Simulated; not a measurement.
# BYbRh3, r2SCAN: a self-consistent calculation at fixed positions

Program: an electronic-structure code (development build), plane waves with its own PAW datasets. The cell is strained, with displaced atoms. It was generated, and needn't be a real material.

## Input

Lengths are in Å, energies in eV and positions fractional. Keys for the starting density, mixing and convergence are left out.

```yaml
crystal:
  lattice:
    - [4.173535, 0.036459, -0.056921]
    - [0.036459, 4.190157, 0.036349]
    - [-0.056921, 0.036349, 4.250947]
  atoms:
    - { symbol: B, position: [0.501028, 0.486585, 0.487067] }
    - { symbol: Yb, position: [0.008211, 0.99991, 0.989945] }
    - { symbol: Rh, position: [0.025257, 0.506712, 0.543955] }
    - { symbol: Rh, position: [0.545277, 0.00722, 0.48183] }
    - { symbol: Rh, position: [0.557467, 0.499975, 0.94667] }
kpoints:
  mp_grid: { grid: [4, 4, 4], shift: [0.0, 0.0, 0.0] }
magnetization:
  spin_polarized: false
scf:
  occupations: { method: fermi_dirac, width: 0.0199 }
  lower_state_search: standard
hamiltonian:
  pseudopotentials: { kind: paw }
  xc: r2scan
basis:
  ecutwfc: 500
```

## Result

- Free energy: -33210.7776 eV per cell, -6642.1555 eV per atom (its zero depends on the PAW datasets)
- Energy extrapolated to zero smearing: -33210.7687 eV per cell
- Valence electrons: 78
- k-points at the start of the run: 36
- Spin: not polarised

Electrons near each atom are the smooth valence density's integral over a sphere (radii in Å: B 1.15, Yb 1.40, Rh 1.40). The spheres may overlap, only waves up to 11 Å⁻¹ are summed, and the values aren't ionic charges.

| Atom | Electrons |
|---|---|
| B 1 | 3.46 |
| Yb 2 | 22.16 |
| Rh 3 | 16.53 |
| Rh 4 | 16.46 |
| Rh 5 | 16.53 |

Long-wave Fourier components of the smooth valence density, as the integral over the cell of the density times exp(-iG·r), in electrons:

| h k l | d, Å | Re | Im |
|---|---|---|---|
| 0 0 1 | 4.249 | 3.81 | 7.62 |
| 0 1 0 | 4.189 | 4.04 | -0.21 |
| 1 0 0 | 4.172 | 5.23 | 5.34 |
| 1 0 -1 | 3.018 | 8.69 | -0.49 |
| 0 1 1 | 3.010 | 7.07 | -6.39 |
| 1 1 0 | 2.983 | 7.08 | 1.15 |
| 0 1 -1 | 2.957 | 7.39 | 6.66 |
| 1 0 1 | 2.937 | 7.77 | 3.23 |
| 1 -1 0 | 2.930 | 6.61 | -0.95 |
| 1 1 -1 | 2.449 | 36.6 | -10.4 |
| 1 -1 -1 | 2.449 | 36.8 | -8.77 |
| 1 1 1 | 2.433 | 38.2 | -6.04 |
| 1 -1 1 | 2.378 | 37.7 | -4.31 |
| 0 0 2 | 2.125 | 32.0 | 4.09 |

This state isn't known to be the ground state.
